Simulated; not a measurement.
# Sc3OsC4, a composed functional: a self-consistent calculation at fixed positions

Program: an electronic-structure code (development build), plane waves with its own PAW datasets. The cell matches entry 4302611 of the Crystallography Open Database, at 0.972 times its volume per atom.

## Input

Lengths are in Å, energies in eV and positions fractional. Keys for the starting density, mixing and convergence are left out.

```yaml
crystal:
  lattice:
    - [0.0, 4.436524, 0.0]
    - [3.295254, 0.0, 0.0]
    - [1.647627, 2.218262, -6.119361]
  atoms:
    - { symbol: Sc, position: [0.5, 0.0, 0.0] }
    - { symbol: Sc, position: [0.19096, 0.19096, 0.61808] }
    - { symbol: Sc, position: [0.80904, 0.80904, 0.38192] }
    - { symbol: Os, position: [0.0, 0.5, 0.0] }
    - { symbol: C, position: [0.53279, 0.37139, 0.25722] }
    - { symbol: C, position: [0.20999, 0.37139, 0.25722] }
    - { symbol: C, position: [0.46721, 0.62861, 0.74278] }
    - { symbol: C, position: [0.79001, 0.62861, 0.74278] }
kpoints:
  mp_grid: { grid: [3, 4, 2], shift: [0, 0, 0] }
magnetization:
  spin_polarized: false
scf:
  occupations: { method: fermi_dirac }
hamiltonian:
  pseudopotentials: { kind: paw }
  xc:
    exchange: hjs_pbesol
    correlation: pbesol
    exx: { coeff: 0.237, omega: 0.259 }
basis:
  ecutwfc: 420
```

## Result

The hybrid ran on the mesh above. Its free energy and density were then corrected to a 4×6×3 mesh, by adding the change that a PBEsol run showed between the two meshes.

- Free energy: -18635.8127 eV per cell, -2329.4766 eV per atom (its zero depends on the PAW datasets)
- Valence electrons: 65
- k-points at the start of the run: 14
- Spin: not polarised

Electrons near each atom are the smooth valence density's integral over a sphere (radii in Å: Sc 1.40, Os 1.40, C 1.06). The spheres may overlap, only waves up to 11 Å⁻¹ are summed, and the values aren't ionic charges.

| Atom | Electrons |
|---|---|
| Sc 1 | 10.09 |
| Sc 2 | 9.93 |
| Sc 3 | 9.93 |
| Os 4 | 15.25 |
| C 5 | 4.20 |
| C 6 | 4.20 |
| C 7 | 4.20 |
| C 8 | 4.20 |

Long-wave Fourier components of the smooth valence density, as its integral over the cell times exp(-iG·r), in electrons:

| h k l | d, Å | Re | Im |
|---|---|---|---|
| 0 0 1 | 6.119 | 8.74 | 0.00 |
| 1 0 0 | 4.171 | 5.22 | 0.00 |
| 1 0 1 | 4.171 | 5.22 | 0.00 |
| 0 1 0 | 3.182 | -5.04 | 0.00 |
| 0 1 1 | 3.182 | -5.05 | 0.00 |
| 0 0 2 | 3.060 | 7.35 | 0.00 |
| 1 0 2 | 3.003 | -4.90 | 0.00 |
| 1 0 -1 | 3.003 | -4.90 | 0.00 |
| 1 1 1 | 2.645 | 2.15 | 0.00 |
| 1 -1 0 | 2.645 | 2.14 | 0.00 |
| 0 1 2 | 2.563 | -5.82 | 0.00 |
| 0 1 -1 | 2.563 | -5.82 | 0.00 |
| 1 1 0 | 2.428 | -19.9 | 0.00 |
| 1 1 2 | 2.428 | -19.9 | 0.00 |

This state isn't known to be the ground state.
